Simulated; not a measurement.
# NiAg2O2, a composed functional: a self-consistent calculation at fixed positions

Program: an electronic-structure code (development build), plane waves with its own PAW datasets. The cell is strained, with displaced atoms. It was generated, and needn't be a real material.

## Input

Lengths are in Å, energies in eV and positions fractional. Keys for the starting density, mixing and convergence are left out.

```yaml
crystal:
  lattice:
    - [2.890519, -0.019706, -0.01667]
    - [-1.462326, 2.501753, -0.020042]
    - [-1.496689, 0.750575, 8.207128]
  atoms:
    - { symbol: Ni, position: [0.992456, 0.940421, 0.016059], spin: 2.0 }
    - { symbol: Ag, position: [0.274227, 0.75371, 0.650474] }
    - { symbol: Ag, position: [0.739891, 0.229462, 0.336776] }
    - { symbol: O, position: [0.377657, 0.648302, 0.123036] }
    - { symbol: O, position: [0.643064, 0.321077, 0.89965] }
kpoints:
  mp_grid: { grid: [7, 7, 3], shift: [0, 0, 0] }
magnetization:
  spin_polarized: true
scf:
  occupations: { method: fermi_dirac, width: 0.0513 }
hamiltonian:
  pseudopotentials: { kind: paw }
  xc: { exchange: pbesol, correlation: pbesol, exx: { coeff: 0.379 } }
basis:
  ecutwfc: 420
```

## Result

- Free energy: -22053.0808 eV per cell, -4410.6162 eV per atom (its zero depends on the PAW datasets)
- Energy extrapolated to zero smearing: -22053.0806 eV per cell
- Valence electrons: 68
- k-points at the start of the run: 74
- Spin: collinear
- Total spin moment of the cell: about 1.1 μB

Electrons near each atom are the smooth valence density's integral over a sphere (radii in Å: Ni 1.38, Ag 1.40, O 0.95). The spheres may overlap, only waves up to 11 Å⁻¹ are summed, and the values aren't ionic charges. The spin moments are the program's own, from other spheres that don't overlap.

| Atom | Electrons | Spin moment, μB |
|---|---|---|
| Ni 1 | 18.96 | 0.96 |
| Ag 2 | 17.98 | 0.01 |
| Ag 3 | 18.06 | 0.00 |
| O 4 | 5.82 | 0.01 |
| O 5 | 5.72 | 0.00 |

Long-wave Fourier components of the smooth valence density, as the integral over the cell of the density times exp(-iG·r), in electrons:

| h k l | d, Å | Re | Im |
|---|---|---|---|
| 0 0 1 | 8.206 | 6.17 | -3.13 |
| 0 0 2 | 4.103 | 4.90 | -4.16 |
| 0 0 3 | 2.735 | 31.0 | -0.12 |
| 1 -1 -1 | 2.502 | 17.8 | -3.87 |
| 0 1 0 | 2.484 | 8.95 | 4.13 |
| 1 0 0 | 2.467 | 4.60 | 1.00 |
| 1 -1 0 | 2.465 | -12.1 | -1.44 |
| 1 0 -1 | 2.446 | -4.70 | 3.14 |
| 0 1 1 | 2.431 | -5.69 | 1.54 |
| 0 1 -1 | 2.328 | 19.5 | 4.40 |
| 1 -1 -2 | 2.327 | 11.5 | -2.60 |
| 1 0 1 | 2.288 | 22.1 | 0.27 |
| 1 -1 1 | 2.241 | 23.3 | -5.93 |
| 1 0 -2 | 2.238 | 33.7 | 0.80 |

This state isn't known to be the ground state.
